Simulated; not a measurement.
# Zr2Cl8, a composed functional: a self-consistent calculation at fixed positions

Program: an electronic-structure code (development build), plane waves with its own PAW datasets. The cell is a known structure type with other elements put in, then strained and with its atoms displaced. It was generated, and needn't be a real material.

## Input

Lengths are in Å, energies in eV and positions fractional. Keys for the starting density, mixing and convergence are left out.

```yaml
crystal:
  lattice:
    - [0.042911, 6.95313, 0.010277]
    - [3.960646, -3.445224, 4.563699]
    - [4.221143, 3.496678, -4.447968]
  atoms:
    - { symbol: Zr, position: [0.215791, 0.997517, 0.022517] }
    - { symbol: Zr, position: [0.776795, 0.996726, 0.978644] }
    - { symbol: Cl, position: [0.161236, 0.196786, 0.760929] }
    - { symbol: Cl, position: [0.772699, 0.769739, 0.175221] }
    - { symbol: Cl, position: [0.309574, 0.710298, 0.684809] }
    - { symbol: Cl, position: [0.291802, 0.282933, 0.287477] }
    - { symbol: Cl, position: [0.719869, 0.239647, 0.303595] }
    - { symbol: Cl, position: [0.737619, 0.746146, 0.65599] }
    - { symbol: Cl, position: [0.680173, 0.191461, 0.824564] }
    - { symbol: Cl, position: [0.338942, 0.787589, 0.155474] }
kpoints:
  mp_grid: { grid: [2, 2, 2], shift: [0, 0, 0] }
magnetization:
  spin_polarized: false
scf:
  occupations: { method: fermi_dirac, width: 0.0393 }
hamiltonian:
  pseudopotentials: { kind: paw }
  xc:
    exchange: pbe
    correlation: pbe
    exx: { coeff: 0.155, omega: 0.237 }
basis:
  ecutwfc: 420
```

## Result

The hybrid ran on the mesh above. Its free energy and density were then corrected to a 3×3×3 mesh, by adding the change that a PBE run showed between the two meshes.

- Free energy: -17024.5485 eV per cell, -1702.4548 eV per atom (its zero depends on the PAW datasets)
- Valence electrons: 80
- k-points at the start of the run: 8
- Spin: not polarised

Electrons near each atom are the smooth valence density's integral over a sphere (radii in Å: Zr 1.40, Cl 1.28). The spheres may overlap, only waves up to 11 Å⁻¹ are summed, and the values aren't ionic charges.

| Atom | Electrons |
|---|---|
| Zr 1 | 9.86 |
| Zr 2 | 10.33 |
| Cl 3 | 6.30 |
| Cl 4 | 6.31 |
| Cl 5 | 6.19 |
| Cl 6 | 6.27 |
| Cl 7 | 6.27 |
| Cl 8 | 6.26 |
| Cl 9 | 6.30 |
| Cl 10 | 6.29 |

Long-wave Fourier components of the smooth valence density, as the integral over the cell of the density times exp(-iG·r), in electrons:

| h k l | d, Å | Re | Im |
|---|---|---|---|
| 0 0 1 | 6.092 | 18.9 | 0.10 |
| 0 1 0 | 6.031 | 22.7 | 0.91 |
| 1 0 0 | 5.515 | -3.25 | 1.87 |
| 1 -1 1 | 5.500 | -6.23 | 0.02 |
| 1 0 1 | 5.331 | 1.71 | 3.05 |
| 1 -1 0 | 5.266 | 4.37 | 5.20 |
| 0 1 -1 | 4.512 | 20.1 | -0.29 |
| 0 1 1 | 4.091 | 16.3 | 1.73 |
| 2 -1 1 | 3.476 | -12.1 | 4.57 |
| 1 -1 2 | 3.452 | 0.18 | -6.87 |
| 1 0 -1 | 3.441 | 3.00 | -1.72 |
| 1 1 0 | 3.437 | 1.99 | 0.13 |
| 1 -2 1 | 3.412 | -0.37 | 2.69 |
| 1 0 2 | 3.308 | -1.17 | 2.44 |

This state isn't known to be the ground state.
